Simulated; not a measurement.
# Mn2Sb2, a composed functional: a self-consistent calculation at fixed positions

Program: an electronic-structure code (development build), plane waves with its own PAW datasets. The cell matches entry 1538893 of the Crystallography Open Database, at 0.981 times its volume per atom.

## Input

Lengths are in Å, energies in eV and positions fractional. Keys for the starting density, mixing and convergence are left out.

```yaml
crystal:
  lattice:
    - [2.046884, 3.545303, 0.0]
    - [-2.046884, 3.545303, 0.0]
    - [0.0, 0.0, 5.703454]
  atoms:
    - { symbol: Mn, position: [0.0, 0.0, 0.0], spin: 4.5 }
    - { symbol: Mn, position: [0.0, 0.0, 0.5], spin: -4.5 }
    - { symbol: Sb, position: [0.3333, 0.3334, 0.25] }
    - { symbol: Sb, position: [0.6666, 0.6667, 0.75] }
kpoints:
  mp_grid: { grid: [3, 3, 2], shift: [0, 0, 0] }
magnetization:
  spin_polarized: true
scf:
  occupations: { method: fermi_dirac }
hamiltonian:
  pseudopotentials: { kind: paw }
  xc:
    exchange: pbe
    correlation: pbe
    exx: { coeff: 0.345, omega: 0.216 }
basis:
  ecutwfc: 420
```

## Result

The hybrid ran on the mesh above. Its free energy and density were then corrected to a 5×5×3 mesh, by adding the change that a PBE run showed between the two meshes.

- Free energy: -20777.6054 eV per cell, -5194.4014 eV per atom (its zero depends on the PAW datasets)
- Valence electrons: 60
- k-points at the start of the run: 8
- Spin: collinear
- Total spin moment of the cell: about -8.2 μB

Electrons near each atom are the smooth valence density's integral over a sphere (radii in Å: Mn 1.40, Sb 1.40). The spheres may overlap, only waves up to 11 Å⁻¹ are summed, and the values aren't ionic charges. The spin moments are the program's own, from other spheres that don't overlap.

| Atom | Electrons | Spin moment, μB |
|---|---|---|
| Mn 1 | 14.20 | -4.19 |
| Mn 2 | 14.20 | -4.19 |
| Sb 3 | 13.29 | 0.21 |
| Sb 4 | 13.29 | 0.21 |

Long-wave Fourier components of the smooth valence density, as its integral over the cell times exp(-iG·r), in electrons:

| h k l | d, Å | Re | Im |
|---|---|---|---|
| 0 1 0 | 3.545 | 12.5 | 0.00 |
| 1 0 0 | 3.545 | 12.5 | 0.00 |
| 1 1 0 | 3.545 | 12.5 | 0.00 |
| 0 1 1 | 3.011 | -15.4 | 0.00 |
| 0 1 -1 | 3.011 | 15.4 | 0.00 |
| 1 0 1 | 3.011 | -15.4 | 0.00 |
| 1 0 -1 | 3.011 | 15.4 | 0.00 |
| 1 1 1 | 3.011 | 15.4 | 0.00 |
| 1 1 -1 | 3.011 | -15.4 | 0.00 |
| 0 0 2 | 2.852 | 2.83 | 0.00 |
| 0 1 2 | 2.222 | 23.2 | 0.00 |
| 0 1 -2 | 2.222 | 23.2 | 0.00 |
| 1 0 2 | 2.222 | 23.2 | 0.00 |
| 1 0 -2 | 2.222 | 23.2 | 0.00 |

This state isn't known to be the ground state.
